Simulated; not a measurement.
# Rb2MoNaF6, r2SCAN: a self-consistent calculation at fixed positions

Program: an electronic-structure code (development build), plane waves with its own PAW datasets. The cell is strained, with displaced atoms. It was generated, and needn't be a real material.

## Input

Lengths are in Å, energies in eV and positions fractional. Keys for the starting density, mixing and convergence are left out.

```yaml
crystal:
  lattice:
    - [0.103559, 4.461086, 4.294699]
    - [4.568501, 0.107504, 4.290754]
    - [4.549041, 4.437682, 0.126964]
  atoms:
    - { symbol: Rb, position: [0.242447, 0.259604, 0.237794] }
    - { symbol: Rb, position: [0.743315, 0.7615, 0.763412] }
    - { symbol: Mo, position: [0.981789, 0.006175, 0.996514] }
    - { symbol: Na, position: [0.487377, 0.504388, 0.518023] }
    - { symbol: F, position: [0.764174, 0.21855, 0.259245] }
    - { symbol: F, position: [0.238414, 0.773381, 0.240166] }
    - { symbol: F, position: [0.255432, 0.743253, 0.763529] }
    - { symbol: F, position: [0.764552, 0.263531, 0.738438] }
    - { symbol: F, position: [0.222917, 0.239175, 0.757424] }
    - { symbol: F, position: [0.772675, 0.775348, 0.229824] }
kpoints:
  mp_grid: { grid: [4, 4, 4], shift: [0.5, 0.0, 0.0] }
magnetization:
  spin_polarized: false
scf:
  occupations: { method: cold, width: 0.0562 }
  lower_state_search: "off"
hamiltonian:
  pseudopotentials: { kind: paw }
  xc: r2scan
basis:
  ecutwfc: 500
```

## Result

- Free energy: -17879.9765 eV per cell, -1787.9977 eV per atom (its zero depends on the PAW datasets)
- Energy extrapolated to zero smearing: -17879.9701 eV per cell
- Valence electrons: 83
- k-points at the start of the run: 32
- Spin: not polarised

Electrons near each atom are the smooth valence density's integral over a sphere (radii in Å: Rb 1.40, Mo 1.40, Na 1.40, F 0.96). The spheres may overlap, only waves up to 11 Å⁻¹ are summed, and the values aren't ionic charges.

| Atom | Electrons |
|---|---|
| Rb 1 | 7.46 |
| Rb 2 | 7.45 |
| Mo 3 | 12.79 |
| Na 4 | 8.44 |
| F 5 | 6.72 |
| F 6 | 6.71 |
| F 7 | 6.72 |
| F 8 | 6.74 |
| F 9 | 6.75 |
| F 10 | 6.79 |

Long-wave Fourier components of the smooth valence density, as its integral over the cell times exp(-iG·r), in electrons:

| h k l | d, Å | Re | Im |
|---|---|---|---|
| 1 1 1 | 5.180 | 5.73 | 1.48 |
| 1 0 0 | 5.022 | 6.45 | 0.52 |
| 0 1 0 | 5.012 | 5.96 | -0.22 |
| 0 0 1 | 4.979 | 5.29 | 1.17 |
| 0 1 1 | 4.505 | 18.3 | -1.70 |
| 1 0 1 | 4.394 | 18.2 | -1.12 |
| 1 1 0 | 4.227 | 18.9 | 0.93 |
| 1 1 2 | 3.175 | 12.0 | 0.92 |
| 1 2 1 | 3.126 | 12.6 | -3.70 |
| 1 -1 0 | 3.117 | 12.1 | 4.41 |
| 2 1 1 | 3.093 | 12.6 | 1.65 |
| 1 0 -1 | 3.041 | 11.9 | 1.74 |
| 0 1 -1 | 3.001 | 11.9 | 4.65 |
| 1 2 2 | 2.738 | 2.49 | 1.64 |

This state isn't known to be the ground state.
